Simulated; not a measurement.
# PtAl2, PBE: a self-consistent calculation at fixed positions

Program: an electronic-structure code (development build), plane waves with its own PAW datasets. The cell is strained, with displaced atoms. It was generated, and needn't be a real material.

## Input

Lengths are in Å, energies in eV and positions fractional. Keys for the starting density, mixing and convergence are left out.

```yaml
crystal:
  lattice:
    - [-0.022007, 2.951304, 2.994077]
    - [2.965204, -0.019511, 2.991581]
    - [2.977363, 2.960967, -0.03167]
  atoms:
    - { symbol: Pt, position: [0.029293, 0.964764, 0.008283] }
    - { symbol: Al, position: [0.243072, 0.313164, 0.218453] }
    - { symbol: Al, position: [0.726166, 0.802221, 0.72317] }
kpoints:
  mp_grid: { grid: [5, 5, 5], shift: [0.0, 0.5, 0.0] }
magnetization:
  spin_polarized: false
scf:
  occupations: { method: fermi_dirac }
  lower_state_search: "off"
hamiltonian:
  pseudopotentials: { kind: paw }
  xc: pbe
basis:
  ecutwfc: 420
```

## Result

- Free energy: -13600.1588 eV per cell, -4533.3863 eV per atom (its zero depends on the PAW datasets)
- Energy extrapolated to zero smearing: -13600.1368 eV per cell
- Valence electrons: 24
- k-points at the start of the run: 63
- Spin: not polarised

Electrons near each atom are the smooth valence density's integral over a sphere (radii in Å: Pt 1.40, Al 1.40). The spheres may overlap, only waves up to 11 Å⁻¹ are summed, and the values aren't ionic charges.

| Atom | Electrons |
|---|---|
| Pt 1 | 17.34 |
| Al 2 | 2.39 |
| Al 3 | 2.30 |

Long-wave Fourier components of the smooth valence density, as its integral over the cell times exp(-iG·r), in electrons:

| h k l | d, Å | Re | Im |
|---|---|---|---|
| 0 0 1 | 3.468 | 12.3 | -0.67 |
| 1 0 0 | 3.453 | 11.9 | -2.29 |
| 0 1 0 | 3.449 | 11.8 | 2.80 |
| 1 1 1 | 3.419 | 12.2 | -0.17 |
| 1 1 0 | 3.008 | 9.96 | 0.71 |
| 0 1 1 | 2.982 | 9.73 | 2.04 |
| 1 0 1 | 2.966 | 9.57 | -2.84 |
| 1 0 -1 | 2.130 | 6.76 | -0.91 |
| 0 1 -1 | 2.122 | 6.52 | 1.94 |
| 1 -1 0 | 2.107 | 6.11 | -2.76 |
| 1 2 1 | 2.106 | 6.55 | 1.47 |
| 2 1 1 | 2.102 | 6.53 | -1.35 |
| 1 1 2 | 2.099 | 6.65 | -0.47 |
| 1 1 -1 | 1.820 | 5.21 | 0.49 |

This state isn't known to be the ground state.
